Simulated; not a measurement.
# Si2LuPt2La2O2Te, r2SCAN: a self-consistent calculation at fixed positions

Program: an electronic-structure code (development build), plane waves with its own PAW datasets. The cell is a stack of two films. It was generated, and needn't be a real material.

## Input

Lengths are in Å, energies in eV and positions fractional. Keys for the starting density, mixing and convergence are left out.

```yaml
crystal:
  lattice:
    - [4.210907, 0.042302, 0.076936]
    - [0.042302, 4.043477, -0.041774]
    - [0.223915, -0.121579, 12.271525]
  atoms:
    - { symbol: Si, position: [0.54129, 0.892165, 0.048679] }
    - { symbol: Si, position: [0.087361, 0.352337, 0.26717] }
    - { symbol: Lu, position: [0.564801, 0.78654, 0.375012] }
    - { symbol: Pt, position: [0.054875, 0.922978, 0.147212] }
    - { symbol: Pt, position: [0.566267, 0.349392, 0.156849] }
    - { symbol: La, position: [0.263478, 0.452533, 0.935554] }
    - { symbol: La, position: [0.266565, 0.448164, 0.587163] }
    - { symbol: O, position: [0.230002, 0.942484, 0.472713] }
    - { symbol: O, position: [0.763308, 0.43501, 0.475343] }
    - { symbol: Te, position: [0.773044, 0.926038, 0.751427] }
kpoints:
  mp_grid: { grid: [4, 5, 2], shift: [0.0, 0.0, 0.0] }
magnetization:
  spin_polarized: false
scf:
  occupations: { method: methfessel_paxton, width: 0.015 }
  lower_state_search: "off"
hamiltonian:
  pseudopotentials: { kind: paw }
  xc: r2scan
basis:
  ecutwfc: 500
```

## Result

- Free energy: -61767.5901 eV per cell, -6176.7590 eV per atom (its zero depends on the PAW datasets)
- Energy extrapolated to zero smearing: -61767.5901 eV per cell
- Valence electrons: 119
- k-points at the start of the run: 22
- Spin: not polarised

Electrons near each atom are the smooth valence density's integral over a sphere (radii in Å: Si 1.40, Lu 1.40, Pt 1.40, La 1.40, O 0.95, Te 1.40). The spheres may overlap, only waves up to 11 Å⁻¹ are summed, and the values aren't ionic charges.

| Atom | Electrons |
|---|---|
| Si 1 | 4.07 |
| Si 2 | 3.62 |
| Lu 3 | 23.29 |
| Pt 4 | 17.33 |
| Pt 5 | 17.33 |
| La 6 | 8.28 |
| La 7 | 8.14 |
| O 8 | 5.77 |
| O 9 | 5.67 |
| Te 10 | 14.19 |

Long-wave Fourier components of the smooth valence density, as its integral over the cell times exp(-iG·r), in electrons:

| h k l | d, Å | Re | Im |
|---|---|---|---|
| 0 0 1 | 12.263 | -4.80 | -27.6 |
| 0 0 2 | 6.132 | -4.47 | -5.98 |
| 1 0 0 | 4.208 | -16.8 | 7.85 |
| 0 0 3 | 4.088 | -17.0 | -26.3 |
| 0 1 0 | 4.042 | 8.23 | 15.8 |
| 1 0 1 | 4.026 | 9.75 | 7.80 |
| 1 0 -1 | 3.936 | 11.3 | -17.9 |
| 0 1 -1 | 3.863 | -3.87 | -13.9 |
| 0 1 1 | 3.816 | 5.51 | -14.0 |
| 1 0 2 | 3.531 | -9.85 | -32.5 |
| 1 0 -2 | 3.412 | 4.76 | 0.44 |
| 0 1 -2 | 3.408 | 8.26 | -3.02 |
| 0 1 2 | 3.343 | -33.9 | -1.71 |
| 0 0 4 | 3.066 | -18.4 | 18.1 |

This state isn't known to be the ground state.
